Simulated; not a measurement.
# Pd3Cl3Ce3, r2SCAN: a self-consistent calculation at fixed positions

Program: an electronic-structure code (development build), plane waves with its own PAW datasets. The cell is a known structure type with other elements put in, then strained and with its atoms displaced. It was generated, and needn't be a real material.

## Input

Lengths are in Å, energies in eV and positions fractional. Keys for the starting density, mixing and convergence are left out.

```yaml
crystal:
  lattice:
    - [3.929241, 6.847189, -0.007968]
    - [-3.956444, 6.862895, -0.011541]
    - [0.00173, -0.005453, 3.825124]
  atoms:
    - { symbol: Pd, position: [0.004558, 0.99585, 0.501329] }
    - { symbol: Cl, position: [0.245446, 0.755132, 0.017824] }
    - { symbol: Cl, position: [0.755751, 0.000495, 0.007739] }
    - { symbol: Cl, position: [0.001742, 0.244695, 0.992244] }
    - { symbol: Pd, position: [0.334206, 0.33617, 0.004773] }
    - { symbol: Pd, position: [0.667454, 0.667226, 0.008827] }
    - { symbol: Ce, position: [0.585841, 0.416419, 0.492293] }
    - { symbol: Ce, position: [0.420801, 0.996767, 0.512477] }
    - { symbol: Ce, position: [0.999575, 0.584753, 0.500939] }
kpoints:
  mp_grid: { grid: [3, 3, 5], shift: [0.5, 0.5, 0.0] }
magnetization:
  spin_polarized: false
scf:
  occupations: { method: fermi_dirac }
  lower_state_search: standard
hamiltonian:
  pseudopotentials: { kind: paw }
  xc: r2scan
basis:
  ecutwfc: 500
```

## Result

- Free energy: -43984.5684 eV per cell, -4887.1743 eV per atom (its zero depends on the PAW datasets)
- Energy extrapolated to zero smearing: -43984.1320 eV per cell
- Valence electrons: 111
- k-points at the start of the run: 23
- Spin: not polarised

Electrons near each atom are the smooth valence density's integral over a sphere (radii in Å: Pd 1.40, Cl 1.28, Ce 1.40). The spheres may overlap, only waves up to 11 Å⁻¹ are summed, and the values aren't ionic charges.

| Atom | Electrons |
|---|---|
| Pd 1 | 17.21 |
| Cl 2 | 6.23 |
| Cl 3 | 6.23 |
| Cl 4 | 6.22 |
| Pd 5 | 17.36 |
| Pd 6 | 17.37 |
| Ce 7 | 9.28 |
| Ce 8 | 9.28 |
| Ce 9 | 9.28 |

Long-wave Fourier components of the smooth valence density, as its integral over the cell times exp(-iG·r), in electrons:

| h k l | d, Å | Re | Im |
|---|---|---|---|
| 1 1 0 | 6.855 | -0.45 | 0.15 |
| 0 1 0 | 6.847 | -0.80 | 0.85 |
| 1 0 0 | 6.824 | -0.70 | -0.08 |
| 1 2 0 | 3.961 | 29.6 | -3.72 |
| 2 1 0 | 3.947 | 29.8 | 2.35 |
| 1 -1 0 | 3.943 | 29.4 | -3.70 |
| 0 0 1 | 3.825 | 8.33 | -1.35 |
| 2 2 0 | 3.428 | 6.68 | 0.24 |
| 0 2 0 | 3.424 | 7.20 | 1.10 |
| 2 0 0 | 3.412 | 7.06 | -0.84 |
| 1 1 -1 | 3.344 | -17.3 | 0.71 |
| 0 1 -1 | 3.342 | -18.0 | -1.47 |
| 1 0 -1 | 3.338 | -17.4 | -0.54 |
| 0 1 1 | 3.336 | -16.5 | 0.67 |

This state isn't known to be the ground state.
